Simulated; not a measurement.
# MgAlF5, r2SCAN: a self-consistent calculation at fixed positions

Program: an electronic-structure code (development build), plane waves with its own PAW datasets. The cell is a known structure type with other elements put in, at an estimated volume, with no exact symmetry. It was generated, and needn't be a real material.

## Input

Lengths are in Å, energies in eV and positions fractional. Keys for the starting density, mixing and convergence are left out.

```yaml
crystal:
  lattice:
    - [-0.01250342, -0.03711331, 3.47927986]
    - [3.43234081, -2.9958486, 1.75888506]
    - [3.45890179, 3.01253533, -1.78453336]
  atoms:
    - { symbol: Mg, position: [0.033219, 0.990065, 0.026763] }
    - { symbol: Al, position: [0.980183, 0.498714, 0.49903] }
    - { symbol: F, position: [0.97593, 0.757502, 0.734026] }
    - { symbol: F, position: [0.990884, 0.265834, 0.253419] }
    - { symbol: F, position: [0.520125, 0.485453, 0.526652] }
    - { symbol: F, position: [0.727352, 0.790363, 0.201107] }
    - { symbol: F, position: [0.28074, 0.232649, 0.815839] }
kpoints:
  mp_grid: { grid: [6, 4, 4], shift: [0.5, 0.5, 0.0] }
magnetization:
  spin_polarized: false
scf:
  occupations: { method: fermi_dirac }
hamiltonian:
  pseudopotentials: { kind: paw }
  xc: r2scan
basis:
  ecutwfc: 500
```

## Result

- Free energy: -6526.9467 eV per cell, -932.4210 eV per atom (its zero depends on the PAW datasets)
- Energy extrapolated to zero smearing: -6526.9467 eV per cell
- Valence electrons: 48
- k-points at the start of the run: 48
- Spin: not polarised

Electrons near each atom are the smooth valence density's integral over a sphere (radii in Å: Mg 1.40, Al 1.40, F 0.96). The spheres may overlap, only waves up to 11 Å⁻¹ are summed, and the values aren't ionic charges.

| Atom | Electrons |
|---|---|
| Mg 1 | 10.22 |
| Al 2 | 6.40 |
| F 3 | 6.89 |
| F 4 | 6.92 |
| F 5 | 6.91 |
| F 6 | 6.85 |
| F 7 | 6.85 |

Long-wave Fourier components of the smooth valence density, as its integral over the cell times exp(-iG·r), in electrons:

| h k l | d, Å | Re | Im |
|---|---|---|---|
| 0 0 1 | 4.523 | 4.26 | -0.50 |
| 0 1 0 | 4.502 | 2.53 | -0.26 |
| 0 1 1 | 3.446 | 13.5 | -2.27 |
| 1 0 -1 | 3.115 | 1.05 | -0.45 |
| 1 1 0 | 3.096 | 0.16 | -0.24 |
| 1 1 -1 | 3.034 | 9.08 | -0.42 |
| 0 1 -1 | 2.985 | 14.2 | 1.96 |
| 1 0 0 | 2.978 | 11.0 | 0.49 |
| 1 0 -2 | 2.287 | -12.3 | -0.76 |
| 1 2 0 | 2.267 | -9.20 | -0.07 |
| 0 0 2 | 2.261 | -5.66 | -3.53 |
| 1 -1 -1 | 2.257 | -7.29 | -1.64 |
| 0 2 0 | 2.251 | -6.74 | 4.16 |
| 1 1 1 | 2.249 | -10.6 | -1.17 |

This state isn't known to be the ground state.
